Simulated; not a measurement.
# TmO, PBE +U with spin-orbit coupling: a self-consistent calculation at fixed positions

Program: an electronic-structure code (development build), plane waves with its own PAW datasets. The cell is a known structure type with other elements put in, at an estimated volume, with no exact symmetry. It was generated, and needn't be a real material.

## Input

Lengths are in Å, energies in eV and positions fractional. Keys for the starting density, mixing and convergence are left out.

```yaml
crystal:
  lattice:
    - [0.0, 2.39076222, 2.39076222]
    - [2.39076222, 0.0, 2.39076222]
    - [2.39076222, 2.39076222, 0.0]
  atoms:
    - { symbol: Tm, position: [0.048757216, 0.033983532, 0.919480181] }
    - { symbol: O, position: [0.486886199, 0.501682634, 0.519344065] }
kpoints:
  mp_grid: { grid: [6, 6, 6], shift: [0.0, 0.0, 0.0] }
magnetization:
  noncollinear: true
  spin_orbit: true
scf:
  occupations: { method: fermi_dirac, width: 0.0331 }
hamiltonian:
  pseudopotentials: { kind: paw_fr }
  xc: pbe
  hubbard:
    projectors: all-electron-ortho-atomic
    sites: [{ species: Tm, l: f, u_eff: 5.25 }]
basis:
  ecutwfc: 420
```

## Result

- Free energy: -13495.4041 eV per cell, -6747.7021 eV per atom (its zero depends on the PAW datasets)
- Energy extrapolated to zero smearing: -13495.3920 eV per cell
- Valence electrons: 29
- k-points at the start of the run: 112
- Spin: spinor wavefunctions, with every site's spin moment under 0.01 μB

Electrons near each atom are the smooth valence density's integral over a sphere (radii in Å: Tm 1.40, O 0.95). The spheres may overlap, only waves up to 11 Å⁻¹ are summed, and the values aren't ionic charges.

| Atom | Electrons |
|---|---|
| Tm 1 | 21.16 |
| O 2 | 5.72 |

Eigenvalues of the Hubbard occupation matrices (spin and orbital together):

- Tm 1 4f: 0.30 0.30 0.99 0.99 1.00 1.00 1.00 1.00 1.00 1.00 1.00 1.00 1.00 1.00

Long-wave Fourier components of the smooth valence density, as its integral over the cell times exp(-iG·r), in electrons:

| h k l | d, Å | Re | Im |
|---|---|---|---|
| 0 1 0 | 2.761 | 10.4 | -3.14 |
| 1 0 0 | 2.761 | 10.1 | -4.89 |
| 0 0 1 | 2.761 | 8.94 | 7.81 |
| 1 1 1 | 2.761 | 10.8 | 0.00 |
| 0 1 1 | 2.391 | 16.8 | 3.41 |
| 1 0 1 | 2.391 | 17.1 | 2.54 |
| 1 1 0 | 2.391 | 15.6 | -6.47 |
| 1 -1 0 | 1.690 | 11.8 | -0.67 |
| 0 1 -1 | 1.690 | 9.51 | -6.06 |
| 1 0 -1 | 1.690 | 8.86 | -6.48 |
| 1 2 1 | 1.690 | 11.6 | -2.29 |
| 2 1 1 | 1.690 | 11.4 | -2.93 |
| 1 1 2 | 1.690 | 10.7 | 4.13 |
| 0 2 1 | 1.442 | 6.06 | 0.85 |

A later search on this cell and these settings reached a state 593 meV per atom lower, so the state above isn't the ground state. An open f shell has many self-consistent states, and a run often ends in a higher one.
